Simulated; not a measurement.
# Ca2Mo2F8, r2SCAN: a self-consistent calculation at fixed positions

Program: an electronic-structure code (development build), plane waves with its own PAW datasets. The cell is a slab in vacuum. It was generated, and needn't be a real material.

## Input

Lengths are in Å, energies in eV and positions fractional. Keys for the starting density, mixing and convergence are left out.

```yaml
crystal:
  lattice:
    - [5.824122, 0.0, 0.0]
    - [-3.014983, 5.926206, 0.0]
    - [0.0, 0.0, 20.9799056]
  atoms:
    - { symbol: Ca, position: [0.771219, 0.556212, 0.41811906] }
    - { symbol: Ca, position: [0.382989, 0.78879, 0.5281635] }
    - { symbol: Mo, position: [0.074231, 0.162841, 0.47331472] }
    - { symbol: Mo, position: [0.685406, 0.385356, 0.58612602] }
    - { symbol: F, position: [0.193262, 0.045676, 0.54206923] }
    - { symbol: F, position: [0.232479, 0.822128, 0.43009939] }
    - { symbol: F, position: [0.764129, 0.890782, 0.462362] }
    - { symbol: F, position: [0.713208, 0.108589, 0.57275677] }
    - { symbol: F, position: [0.931407, 0.512079, 0.5166221] }
    - { symbol: F, position: [0.966545, 0.296138, 0.40514958] }
    - { symbol: F, position: [0.644944, 0.666357, 0.59485042] }
    - { symbol: F, position: [0.389236, 0.443967, 0.48207896] }
kpoints:
  mp_grid: { grid: [4, 3, 1], shift: [0.5, 0.0, 0.0] }
magnetization:
  spin_polarized: false
scf:
  occupations: { method: fermi_dirac, width: 0.112 }
  lower_state_search: "off"
hamiltonian:
  pseudopotentials: { kind: paw }
  xc: r2scan
efield:
  axis: 3
  dipole_correction: true
basis:
  ecutwfc: 500
```

## Result

- Free energy: -20060.6078 eV per cell, -1671.7173 eV per atom (its zero depends on the PAW datasets)
- Energy extrapolated to zero smearing: -20060.3594 eV per cell
- Valence electrons: 104
- k-points at the start of the run: 6
- Spin: not polarised

Electrons near each atom are the smooth valence density's integral over a sphere (radii in Å: Ca 1.40, Mo 1.40, F 0.96). The spheres may overlap, only waves up to 11 Å⁻¹ are summed, and the values aren't ionic charges.

| Atom | Electrons |
|---|---|
| Ca 1 | 8.29 |
| Ca 2 | 8.37 |
| Mo 3 | 13.08 |
| Mo 4 | 12.71 |
| F 5 | 6.77 |
| F 6 | 6.70 |
| F 7 | 6.81 |
| F 8 | 6.76 |
| F 9 | 6.78 |
| F 10 | 6.76 |
| F 11 | 6.73 |
| F 12 | 6.79 |

Long-wave Fourier components of the smooth valence density, as its integral over the cell times exp(-iG·r), in electrons:

| h k l | d, Å | Re | Im |
|---|---|---|---|
| 0 0 1 | 20.980 | -95.1 | 2.02 |
| 0 0 2 | 10.490 | 71.4 | -2.92 |
| 0 0 3 | 6.993 | -40.4 | 2.24 |
| 0 1 0 | 5.926 | -6.63 | -5.24 |
| 0 1 1 | 5.703 | 5.61 | 3.48 |
| 0 1 -1 | 5.703 | 3.78 | 5.48 |
| 1 -1 0 | 5.263 | 2.63 | -2.26 |
| 0 0 4 | 5.245 | 11.2 | -0.32 |
| 1 0 0 | 5.191 | 6.41 | 12.7 |
| 0 1 2 | 5.160 | -1.75 | -1.16 |
| 0 1 -2 | 5.160 | 2.01 | -3.91 |
| 1 -1 1 | 5.105 | 1.34 | 0.10 |
| 1 -1 -1 | 5.105 | -7.55 | 2.14 |
| 1 0 1 | 5.039 | -13.3 | -19.5 |

This state isn't known to be the ground state.
